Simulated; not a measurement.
# Li4Ge2O6, r2SCAN: a self-consistent calculation at fixed positions

Program: an electronic-structure code (development build), plane waves with its own PAW datasets. The cell is a slab in vacuum. It was generated, and needn't be a real material.

## Input

Lengths are in Å, energies in eV and positions fractional. Keys for the starting density, mixing and convergence are left out.

```yaml
crystal:
  lattice:
    - [4.57619, 0.0, 0.0]
    - [0.220467, -5.501706, 0.0]
    - [0.0, 0.0, 20.39402853]
  atoms:
    - { symbol: Li, position: [0.05861, 0.287536, 0.4364052] }
    - { symbol: Li, position: [0.453099, 0.06084, 0.49937752] }
    - { symbol: Li, position: [0.988375, 0.781217, 0.49017187] }
    - { symbol: Li, position: [0.461865, 0.609955, 0.42908283] }
    - { symbol: Ge, position: [0.485705, 0.56968, 0.57783823] }
    - { symbol: Ge, position: [0.020182, 0.27297, 0.58138259] }
    - { symbol: O, position: [0.413983, 0.255517, 0.4222998] }
    - { symbol: O, position: [0.953489, 0.128663, 0.52677426] }
    - { symbol: O, position: [0.414349, 0.735923, 0.52680995] }
    - { symbol: O, position: [0.915903, 0.636349, 0.41678867] }
    - { symbol: O, position: [0.890779, 0.525573, 0.58321133] }
    - { symbol: O, position: [0.398356, 0.322979, 0.57768202] }
kpoints:
  mp_grid: { grid: [4, 3, 1], shift: [0.5, 0.5, 0.0] }
magnetization:
  spin_polarized: false
scf:
  occupations: { method: fermi_dirac }
  lower_state_search: "off"
hamiltonian:
  pseudopotentials: { kind: paw }
  xc: r2scan
efield:
  axis: 3
  dipole_correction: true
  amplitude: 0.157
basis:
  ecutwfc: 500
```

## Result

- Free energy: -12826.3300 eV per cell, -1068.8608 eV per atom (its zero depends on the PAW datasets)
- Energy extrapolated to zero smearing: -12826.1546 eV per cell
- Valence electrons: 76
- k-points at the start of the run: 6
- Spin: not polarised

Electrons near each atom are the smooth valence density's integral over a sphere (radii in Å: Li 1.40, Ge 1.40, O 0.95). The spheres may overlap, only waves up to 11 Å⁻¹ are summed, and the values aren't ionic charges.

| Atom | Electrons |
|---|---|
| Li 1 | 3.88 |
| Li 2 | 3.43 |
| Li 3 | 3.67 |
| Li 4 | 2.96 |
| Ge 5 | 17.21 |
| Ge 6 | 17.19 |
| O 7 | 5.53 |
| O 8 | 6.18 |
| O 9 | 6.18 |
| O 10 | 5.49 |
| O 11 | 6.10 |
| O 12 | 6.26 |

Long-wave Fourier components of the smooth valence density, as its integral over the cell times exp(-iG·r), in electrons:

| h k l | d, Å | Re | Im |
|---|---|---|---|
| 0 0 1 | 20.394 | -68.2 | 12.5 |
| 0 0 2 | 10.197 | 47.2 | -21.5 |
| 0 0 3 | 6.798 | -19.6 | 25.0 |
| 0 1 0 | 5.502 | -20.8 | -10.2 |
| 0 1 1 | 5.312 | 21.8 | 2.36 |
| 0 1 -1 | 5.312 | 13.1 | 14.9 |
| 0 0 4 | 5.098 | -6.76 | -22.8 |
| 0 1 2 | 4.842 | -15.8 | 6.17 |
| 0 1 -2 | 4.842 | -1.21 | -15.0 |
| 1 0 0 | 4.572 | 0.48 | -5.33 |
| 1 0 1 | 4.462 | 0.49 | 5.20 |
| 1 0 -1 | 4.462 | -0.95 | 4.77 |
| 0 1 3 | 4.277 | 4.60 | -12.9 |
| 0 1 -3 | 4.277 | -11.2 | 10.6 |

This state isn't known to be the ground state.
